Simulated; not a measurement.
# InPd2Er, PBE: a self-consistent calculation at fixed positions

Program: an electronic-structure code (development build), plane waves with its own PAW datasets. The cell matches entry 1524286 of the Crystallography Open Database, at 1.008 times its volume per atom.

## Input

Lengths are in Å, energies in eV and positions fractional. Keys for the starting density, mixing and convergence are left out.

```yaml
crystal:
  lattice:
    - [0.0, 3.348773, 3.348773]
    - [3.348773, 0.0, 3.348773]
    - [3.348773, 3.348773, 0.0]
  atoms:
    - { symbol: In, position: [0.0, 0.0, 0.0] }
    - { symbol: Pd, position: [0.25, 0.25, 0.25] }
    - { symbol: Pd, position: [0.75, 0.75, 0.75] }
    - { symbol: Er, position: [0.5, 0.5, 0.5] }
kpoints:
  mp_grid: { grid: [5, 5, 5], shift: [0.0, 0.0, 0.0] }
magnetization:
  spin_polarized: false
scf:
  occupations: { method: gaussian, width: 0.068 }
  lower_state_search: "off"
hamiltonian:
  pseudopotentials: { kind: paw }
  xc: pbe
basis:
  ecutwfc: 420
```

## Result

- Free energy: -31632.0975 eV per cell, -7908.0244 eV per atom (its zero depends on the PAW datasets)
- Energy extrapolated to zero smearing: -31632.0459 eV per cell
- Valence electrons: 71
- k-points at the start of the run: 10
- Spin: not polarised

Electrons near each atom are the smooth valence density's integral over a sphere (radii in Å: In 1.40, Pd 1.40, Er 1.40). The spheres may overlap, only waves up to 11 Å⁻¹ are summed, and the values aren't ionic charges.

| Atom | Electrons |
|---|---|
| In 1 | 11.55 |
| Pd 2 | 17.32 |
| Pd 3 | 17.32 |
| Er 4 | 20.13 |

Long-wave Fourier components of the smooth valence density, as its integral over the cell times exp(-iG·r), in electrons:

| h k l | d, Å | Re | Im |
|---|---|---|---|
| 0 0 1 | 3.867 | -7.61 | 0.00 |
| 0 1 0 | 3.867 | -7.61 | 0.00 |
| 1 0 0 | 3.867 | -7.61 | 0.00 |
| 1 1 1 | 3.867 | -7.61 | 0.00 |
| 0 1 1 | 3.349 | -1.48 | 0.00 |
| 1 0 1 | 3.349 | -1.48 | 0.00 |
| 1 1 0 | 3.349 | -1.48 | 0.00 |
| 0 1 -1 | 2.368 | 36.6 | 0.00 |
| 1 0 -1 | 2.368 | 36.6 | 0.00 |
| 1 1 2 | 2.368 | 36.6 | 0.00 |
| 1 2 1 | 2.368 | 36.6 | 0.00 |
| 1 -1 0 | 2.368 | 36.6 | 0.00 |
| 2 1 1 | 2.368 | 36.6 | 0.00 |
| 0 1 2 | 2.019 | -5.57 | 0.00 |

This state isn't known to be the ground state.
